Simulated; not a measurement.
# Sm2Cl4, r2SCAN: a self-consistent calculation at fixed positions

Program: an electronic-structure code (development build), plane waves with its own PAW datasets. The cell is a known structure type with other elements put in, at an estimated volume. It was generated, and needn't be a real material.

## Input

Lengths are in Å, energies in eV and positions fractional. Keys for the starting density, mixing and convergence are left out.

```yaml
crystal:
  lattice:
    - [3.54315456, 3.54315456, 0.0]
    - [-3.54315456, 3.54315456, 0.0]
    - [0.0, 0.0, 7.08630913]
  atoms:
    - { symbol: Sm, position: [0.0, 0.0, 0.0], spin: 6.0 }
    - { symbol: Sm, position: [0.5, 0.5, 0.5], spin: 6.0 }
    - { symbol: Cl, position: [0.5, 0.0, 0.25] }
    - { symbol: Cl, position: [0.0, 0.5, 0.75] }
    - { symbol: Cl, position: [0.5, 0.0, 0.75] }
    - { symbol: Cl, position: [0.0, 0.5, 0.25] }
kpoints:
  mp_grid: { grid: [4, 4, 3], shift: [0.5, 0.5, 0.0] }
magnetization:
  spin_polarized: true
scf:
  occupations: { method: fermi_dirac }
hamiltonian:
  pseudopotentials: { kind: paw }
  xc: r2scan
basis:
  ecutwfc: 500
```

## Result

- Free energy: -20866.8265 eV per cell, -3477.8044 eV per atom (its zero depends on the PAW datasets)
- Energy extrapolated to zero smearing: -20866.8127 eV per cell
- Valence electrons: 60
- k-points at the start of the run: 6
- Spin: collinear
- Total spin moment of the cell: about 12.0 μB

Electrons near each atom are the smooth valence density's integral over a sphere (radii in Å: Sm 1.40, Cl 1.28). The spheres may overlap, only waves up to 11 Å⁻¹ are summed, and the values aren't ionic charges. The spin moments are the program's own, from other spheres that don't overlap.

| Atom | Electrons | Spin moment, μB |
|---|---|---|
| Sm 1 | 13.70 | 5.90 |
| Sm 2 | 13.70 | 5.90 |
| Cl 3 | 6.26 | -0.02 |
| Cl 4 | 6.26 | -0.02 |
| Cl 5 | 6.26 | -0.02 |
| Cl 6 | 6.26 | -0.02 |

Long-wave Fourier components of the smooth valence density, as the integral over the cell of the density times exp(-iG·r), in electrons:

| h k l | d, Å | Re | Im |
|---|---|---|---|
| 0 1 1 | 4.091 | 22.2 | 0.00 |
| 0 1 -1 | 4.091 | 22.2 | 0.00 |
| 1 0 1 | 4.091 | 22.2 | 0.00 |
| 1 0 -1 | 4.091 | 22.2 | 0.00 |
| 0 0 2 | 3.543 | 2.85 | 0.00 |
| 1 1 0 | 3.543 | 2.85 | 0.00 |
| 1 -1 0 | 3.543 | 2.85 | 0.00 |
| 1 1 2 | 2.505 | 25.1 | 0.00 |
| 1 1 -2 | 2.505 | 25.1 | 0.00 |
| 1 -1 2 | 2.505 | 25.1 | 0.00 |
| 1 -1 -2 | 2.505 | 25.1 | 0.00 |
| 0 2 0 | 2.505 | 25.1 | 0.00 |
| 2 0 0 | 2.505 | 25.1 | 0.00 |
| 0 1 3 | 2.137 | 11.9 | 0.00 |

This state isn't known to be the ground state. An open f shell has many self-consistent states, and a run often ends in a higher one.
